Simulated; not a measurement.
# CsTiBr3, r2SCAN +U: a self-consistent calculation at fixed positions

Program: an electronic-structure code (development build), plane waves with its own PAW datasets. The cell is a known structure type with other elements put in, at an estimated volume. It was generated, and needn't be a real material.

## Input

Lengths are in Å, energies in eV and positions fractional. Keys for the starting density, mixing and convergence are left out.

```yaml
crystal:
  lattice:
    - [5.20545726, 0.0, 0.0]
    - [0.0, 5.20545726, 0.0]
    - [0.0, 0.0, 5.20545726]
  atoms:
    - { symbol: Cs, position: [0.0, 0.0, 0.0] }
    - { symbol: Ti, position: [0.5, 0.5, 0.5] }
    - { symbol: Br, position: [0.0, 0.5, 0.5] }
    - { symbol: Br, position: [0.5, 0.0, 0.5] }
    - { symbol: Br, position: [0.5, 0.5, 0.0] }
kpoints:
  mp_grid: { grid: [4, 4, 4], shift: [0.5, 0.5, 0.5] }
magnetization:
  spin_polarized: false
scf:
  occupations: { method: fermi_dirac }
  lower_state_search: "off"
hamiltonian:
  pseudopotentials: { kind: paw }
  xc: r2scan
  hubbard:
    projectors: all-electron-ortho-atomic
    sites: [{ species: Ti, l: d, u: 6.82, j: 0.72 }]
basis:
  ecutwfc: 500
```

## Result

- Free energy: -16570.3782 eV per cell, -3314.0756 eV per atom (its zero depends on the PAW datasets)
- Energy extrapolated to zero smearing: -16570.2984 eV per cell
- Valence electrons: 42
- k-points at the start of the run: 4
- Spin: not polarised

Electrons near each atom are the smooth valence density's integral over a sphere (radii in Å: Cs 1.40, Ti 1.40, Br 1.40). The spheres may overlap, only waves up to 11 Å⁻¹ are summed, and the values aren't ionic charges.

| Atom | Electrons |
|---|---|
| Cs 1 | 6.70 |
| Ti 2 | 10.71 |
| Br 3 | 6.24 |
| Br 4 | 6.24 |
| Br 5 | 6.24 |

Eigenvalues of the Hubbard occupation matrices (for one spin):

- Ti 2 3d: 0.12 0.12 0.38 0.38 0.38

Long-wave Fourier components of the smooth valence density, as the integral over the cell of the density times exp(-iG·r), in electrons:

| h k l | d, Å | Re | Im |
|---|---|---|---|
| 0 0 1 | 5.205 | -9.03 | 0.00 |
| 0 1 0 | 5.205 | -9.03 | 0.00 |
| 1 0 0 | 5.205 | -9.03 | 0.00 |
| 0 1 1 | 3.681 | 8.50 | 0.00 |
| 0 1 -1 | 3.681 | 8.50 | 0.00 |
| 1 0 1 | 3.681 | 8.50 | 0.00 |
| 1 0 -1 | 3.681 | 8.50 | 0.00 |
| 1 1 0 | 3.681 | 8.50 | 0.00 |
| 1 -1 0 | 3.681 | 8.50 | 0.00 |
| 1 1 1 | 3.005 | 4.46 | 0.00 |
| 1 1 -1 | 3.005 | 4.46 | 0.00 |
| 1 -1 1 | 3.005 | 4.46 | 0.00 |
| 1 -1 -1 | 3.005 | 4.46 | 0.00 |
| 0 0 2 | 2.603 | 14.8 | 0.00 |

A later search on this cell and these settings reached a state 369 meV per atom lower, so the state above isn't the ground state.
